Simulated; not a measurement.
# SmRu2Si2, PBE: a self-consistent calculation at fixed positions

Program: an electronic-structure code (development build), plane waves with its own PAW datasets. The cell is a known structure type with other elements put in, at an estimated volume. It was generated, and needn't be a real material.

## Input

Lengths are in Å, energies in eV and positions fractional. Keys for the starting density, mixing and convergence are left out.

```yaml
crystal:
  lattice:
    - [0.0, 4.123882, 0.0]
    - [4.123882, 0.0, 0.0]
    - [2.061941, 2.061941, -4.842496]
  atoms:
    - { symbol: Sm, position: [0.0, 0.0, 0.0] }
    - { symbol: Ru, position: [0.75, 0.25, 0.5] }
    - { symbol: Ru, position: [0.25, 0.75, 0.5] }
    - { symbol: Si, position: [0.366, 0.366, 0.268] }
    - { symbol: Si, position: [0.634, 0.634, 0.732] }
kpoints:
  mp_grid: { grid: [5, 5, 4], shift: [0.5, 0.5, 0.0] }
magnetization:
  spin_polarized: false
scf:
  occupations: { method: fermi_dirac }
  lower_state_search: "off"
hamiltonian:
  pseudopotentials: { kind: paw }
  xc: pbe
basis:
  ecutwfc: 420
```

## Result

- Free energy: -21273.2717 eV per cell, -4254.6543 eV per atom (its zero depends on the PAW datasets)
- Energy extrapolated to zero smearing: -21272.8968 eV per cell
- Valence electrons: 56
- k-points at the start of the run: 33
- Spin: not polarised

Electrons near each atom are the smooth valence density's integral over a sphere (radii in Å: Sm 1.40, Ru 1.40, Si 1.40). The spheres may overlap, only waves up to 11 Å⁻¹ are summed, and the values aren't ionic charges.

| Atom | Electrons |
|---|---|
| Sm 1 | 13.71 |
| Ru 2 | 15.56 |
| Ru 3 | 15.56 |
| Si 4 | 4.06 |
| Si 5 | 4.06 |

Long-wave Fourier components of the smooth valence density, as its integral over the cell times exp(-iG·r), in electrons:

| h k l | d, Å | Re | Im |
|---|---|---|---|
| 0 0 1 | 4.843 | -14.6 | 0.00 |
| 0 1 0 | 3.794 | 8.12 | 0.00 |
| 0 1 1 | 3.794 | 8.12 | 0.00 |
| 1 0 0 | 3.794 | 8.12 | 0.00 |
| 1 0 1 | 3.794 | 8.12 | 0.00 |
| 1 1 1 | 2.916 | -8.47 | 0.00 |
| 1 -1 0 | 2.916 | -8.47 | 0.00 |
| 0 1 2 | 2.542 | 8.21 | 0.00 |
| 0 1 -1 | 2.542 | 8.21 | 0.00 |
| 1 0 2 | 2.542 | 8.21 | 0.00 |
| 1 0 -1 | 2.542 | 8.21 | 0.00 |
| 1 1 0 | 2.498 | 22.8 | 0.00 |
| 1 1 2 | 2.498 | 22.8 | 0.00 |
| 1 -1 1 | 2.498 | 22.8 | 0.00 |

This state isn't known to be the ground state.
